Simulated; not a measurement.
# In2LuSi2, LDA: a self-consistent calculation at fixed positions

Program: an electronic-structure code (development build), plane waves with its own PAW datasets. The cell is a known structure type with other elements put in, at an estimated volume, with no exact symmetry. It was generated, and needn't be a real material.

## Input

Lengths are in Å, energies in eV and positions fractional. Keys for the starting density, mixing and convergence are left out.

```yaml
crystal:
  lattice:
    - [4.40990375, 0.00798705, -0.03178231]
    - [-2.19803453, 3.83850868, -0.00828982]
    - [-0.05053933, -0.0443999, 6.97212781]
  atoms:
    - { symbol: In, position: [0.249686, 0.599724, 0.599259] }
    - { symbol: In, position: [0.645859, 0.317995, 0.395613] }
    - { symbol: Lu, position: [0.977426, 0.96811, 0.963922] }
    - { symbol: Si, position: [0.303636, 0.741363, 0.303836] }
    - { symbol: Si, position: [0.591831, 0.256714, 0.747342] }
kpoints:
  mp_grid: { grid: [5, 5, 3], shift: [0.5, 0.0, 0.0] }
magnetization:
  spin_polarized: false
scf:
  occupations: { method: fermi_dirac }
  lower_state_search: "off"
hamiltonian:
  pseudopotentials: { kind: paw }
  xc: lda
basis:
  ecutwfc: 420
```

## Result

- Free energy: -26621.7445 eV per cell, -5324.3489 eV per atom (its zero depends on the PAW datasets)
- Energy extrapolated to zero smearing: -26621.7064 eV per cell
- Valence electrons: 59
- k-points at the start of the run: 38
- Spin: not polarised

Electrons near each atom are the smooth valence density's integral over a sphere (radii in Å: In 1.40, Lu 1.40, Si 1.40). The spheres may overlap, only waves up to 11 Å⁻¹ are summed, and the values aren't ionic charges.

| Atom | Electrons |
|---|---|
| In 1 | 11.92 |
| In 2 | 11.86 |
| Lu 3 | 22.72 |
| Si 4 | 3.77 |
| Si 5 | 3.42 |

Long-wave Fourier components of the smooth valence density, as its integral over the cell times exp(-iG·r), in electrons:

| h k l | d, Å | Re | Im |
|---|---|---|---|
| 0 0 1 | 6.971 | 2.67 | 5.03 |
| 0 1 0 | 3.842 | 7.65 | 0.94 |
| 1 0 0 | 3.830 | 11.4 | 0.07 |
| 1 -1 0 | 3.819 | 6.98 | -2.74 |
| 0 0 2 | 3.486 | 18.7 | 9.31 |
| 1 0 -1 | 3.384 | 15.6 | -1.92 |
| 0 1 -1 | 3.383 | 31.0 | 2.85 |
| 1 -1 -1 | 3.358 | 31.5 | -5.05 |
| 0 1 1 | 3.347 | 20.1 | 7.30 |
| 1 -1 1 | 3.341 | 18.8 | 3.30 |
| 1 0 1 | 3.331 | 27.7 | 10.8 |
| 1 0 -2 | 2.603 | 25.4 | -1.43 |
| 0 1 -2 | 2.598 | 3.77 | -6.48 |
| 1 -1 -2 | 2.583 | 1.92 | -7.36 |

This state isn't known to be the ground state.
